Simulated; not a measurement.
# Ge4Er2Au2, r2SCAN: a self-consistent calculation at fixed positions

Program: an electronic-structure code (development build), plane waves with its own PAW datasets. The cell is a known structure type with other elements put in, at an estimated volume. It was generated, and needn't be a real material.

## Input

Lengths are in Å, energies in eV and positions fractional. Keys for the starting density, mixing and convergence are left out.

```yaml
crystal:
  lattice:
    - [4.08581153, 0.0, 0.0]
    - [0.0, 4.08581153, 0.0]
    - [0.0, 0.0, 8.78144557]
  atoms:
    - { symbol: Ge, position: [0.25, 0.25, 0.818], spin: 0.0 }
    - { symbol: Ge, position: [0.75, 0.75, 0.182], spin: 0.0 }
    - { symbol: Er, position: [0.75, 0.75, 0.7622], spin: 3.0 }
    - { symbol: Er, position: [0.25, 0.25, 0.2378], spin: -3.0 }
    - { symbol: Ge, position: [0.75, 0.25, 0.5], spin: 0.0 }
    - { symbol: Ge, position: [0.25, 0.75, 0.5], spin: 0.0 }
    - { symbol: Au, position: [0.75, 0.25, 0.0], spin: 0.0 }
    - { symbol: Au, position: [0.25, 0.75, 0.0], spin: 0.0 }
kpoints:
  mp_grid: { grid: [5, 5, 2], shift: [0.0, 0.0, 0.0] }
magnetization:
  spin_polarized: true
scf:
  occupations: { method: fermi_dirac }
hamiltonian:
  pseudopotentials: { kind: paw }
  xc: r2scan
basis:
  ecutwfc: 500
```

## Result

- Free energy: -67740.8308 eV per cell, -8467.6039 eV per atom (its zero depends on the PAW datasets)
- Energy extrapolated to zero smearing: -67740.7857 eV per cell
- Valence electrons: 138
- k-points at the start of the run: 26 (the crystal's symmetry wasn't imposed)
- Spin: collinear
- Total spin moment of the cell: about 0.0 μB

Electrons near each atom are the smooth valence density's integral over a sphere (radii in Å: Ge 1.40, Er 1.40, Au 1.40). The spheres may overlap, only waves up to 11 Å⁻¹ are summed, and the values aren't ionic charges. The spin moments are the program's own, from other spheres that don't overlap.

| Atom | Electrons | Spin moment, μB |
|---|---|---|
| Ge 1 | 13.20 | -0.01 |
| Ge 2 | 13.20 | 0.01 |
| Er 3 | 20.01 | 2.94 |
| Er 4 | 20.01 | -2.94 |
| Ge 5 | 12.75 | 0.00 |
| Ge 6 | 12.75 | 0.00 |
| Au 7 | 18.31 | 0.00 |
| Au 8 | 18.31 | 0.00 |

Long-wave Fourier components of the smooth valence density, as its integral over the cell times exp(-iG·r), in electrons:

| h k l | d, Å | Re | Im |
|---|---|---|---|
| 0 0 1 | 8.781 | 23.3 | 0.00 |
| 0 0 2 | 4.391 | 3.06 | 0.00 |
| 0 1 1 | 3.704 | -12.8 | 0.00 |
| 0 1 -1 | 3.704 | 12.8 | 0.00 |
| 1 0 1 | 3.704 | -12.8 | 0.00 |
| 1 0 -1 | 3.704 | 12.8 | 0.00 |
| 0 1 2 | 2.991 | 10.1 | 0.00 |
| 0 1 -2 | 2.991 | -10.1 | 0.00 |
| 1 0 2 | 2.991 | 10.1 | 0.00 |
| 1 0 -2 | 2.991 | -10.1 | 0.00 |
| 0 0 3 | 2.927 | -20.9 | 0.00 |
| 1 1 0 | 2.889 | -5.29 | 0.00 |
| 1 -1 0 | 2.889 | 5.29 | 0.00 |
| 1 1 1 | 2.744 | -6.39 | 0.00 |

This state isn't known to be the ground state. An open f shell has many self-consistent states, and a run often ends in a higher one.
